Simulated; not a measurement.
# Sc4Fe4O12, a composed functional: a self-consistent calculation at fixed positions

Program: an electronic-structure code (development build), plane waves with its own PAW datasets. The cell is a slab in vacuum. It was generated, and needn't be a real material.

## Input

Lengths are in Å, energies in eV and positions fractional. Keys for the starting density, mixing and convergence are left out.

```yaml
crystal:
  lattice:
    - [5.832091, 0.0, 0.0]
    - [-2.589124, -4.544657, 0.0]
    - [0.0, 0.0, 25.4795094]
  atoms:
    - { symbol: Sc, position: [0.392219, 0.495512, 0.45721746] }
    - { symbol: Sc, position: [0.071259, 0.884891, 0.62795445] }
    - { symbol: Sc, position: [0.046025, 0.823915, 0.37412886] }
    - { symbol: Sc, position: [0.729139, 0.200856, 0.54268079] }
    - { symbol: Fe, position: [0.84251, 0.217388, 0.42399445] }
    - { symbol: Fe, position: [0.521065, 0.595916, 0.59348598] }
    - { symbol: Fe, position: [0.489111, 0.536341, 0.3336014] }
    - { symbol: Fe, position: [0.16209, 0.906929, 0.50802139] }
    - { symbol: O, position: [0.09698, 0.633032, 0.44177071] }
    - { symbol: O, position: [0.780434, 0.051443, 0.61971543] }
    - { symbol: O, position: [0.205777, 0.248277, 0.38586811] }
    - { symbol: O, position: [0.873892, 0.640371, 0.56033395] }
    - { symbol: O, position: [0.011581, 0.162527, 0.49354564] }
    - { symbol: O, position: [0.701156, 0.542147, 0.6663986] }
    - { symbol: O, position: [0.553858, 0.247232, 0.47500251] }
    - { symbol: O, position: [0.213744, 0.609974, 0.64533879] }
    - { symbol: O, position: [0.683317, 0.817736, 0.40214328] }
    - { symbol: O, position: [0.343494, 0.172941, 0.57585481] }
    - { symbol: O, position: [0.76491, 0.374271, 0.35714271] }
    - { symbol: O, position: [0.43819, 0.748077, 0.52784013] }
kpoints:
  mp_grid: { grid: [4, 4, 1], shift: [0.0, 0.0, 0.0] }
magnetization:
  spin_polarized: false
scf:
  occupations: { method: fermi_dirac, width: 0.034 }
  lower_state_search: "off"
hamiltonian:
  pseudopotentials: { kind: paw }
  xc: { exchange: { pbe: 0.77, rpbe: 0.23 }, correlation: lda }
efield:
  axis: 3
  dipole_correction: true
basis:
  ecutwfc: 420
```

## Result

- Free energy: -33586.3258 eV per cell, -1679.3163 eV per atom (its zero depends on the PAW datasets)
- Energy extrapolated to zero smearing: -33586.2660 eV per cell
- Valence electrons: 180
- k-points at the start of the run: 10
- Spin: not polarised

Electrons near each atom are the smooth valence density's integral over a sphere (radii in Å: Sc 1.40, Fe 1.40, O 0.95). The spheres may overlap, only waves up to 11 Å⁻¹ are summed, and the values aren't ionic charges.

| Atom | Electrons |
|---|---|
| Sc 1 | 9.84 |
| Sc 2 | 9.78 |
| Sc 3 | 9.84 |
| Sc 4 | 9.85 |
| Fe 5 | 15.89 |
| Fe 6 | 15.53 |
| Fe 7 | 15.16 |
| Fe 8 | 15.63 |
| O 9 | 5.70 |
| O 10 | 5.51 |
| O 11 | 5.71 |
| O 12 | 5.70 |
| O 13 | 5.68 |
| O 14 | 5.34 |
| O 15 | 5.71 |
| O 16 | 5.43 |
| O 17 | 5.67 |
| O 18 | 5.68 |
| O 19 | 5.55 |
| O 20 | 5.68 |

Long-wave Fourier components of the smooth valence density, as the integral over the cell of the density times exp(-iG·r), in electrons:

| h k l | d, Å | Re | Im |
|---|---|---|---|
| 0 0 1 | 25.480 | -146 | -6.65 |
| 0 0 2 | 12.740 | 67.0 | 6.16 |
| 0 0 3 | 8.493 | 4.71 | 0.78 |
| 0 0 4 | 6.370 | -32.8 | -6.70 |
| 0 0 5 | 5.096 | 19.6 | 5.52 |
| 1 0 0 | 5.067 | -3.76 | 3.99 |
| 1 0 1 | 4.970 | 1.29 | -0.53 |
| 1 0 -1 | 4.970 | -1.22 | -1.95 |
| 1 -1 0 | 4.747 | 17.7 | -3.79 |
| 1 0 2 | 4.709 | 3.64 | 1.09 |
| 1 0 -2 | 4.709 | 8.92 | -11.2 |
| 1 -1 1 | 4.667 | -2.90 | -0.65 |
| 1 -1 -1 | 4.667 | -15.2 | 6.11 |
| 0 1 0 | 4.545 | -13.8 | 6.92 |

This state isn't known to be the ground state. Spin polarisation was switched off, and a magnetic state may lie much lower.
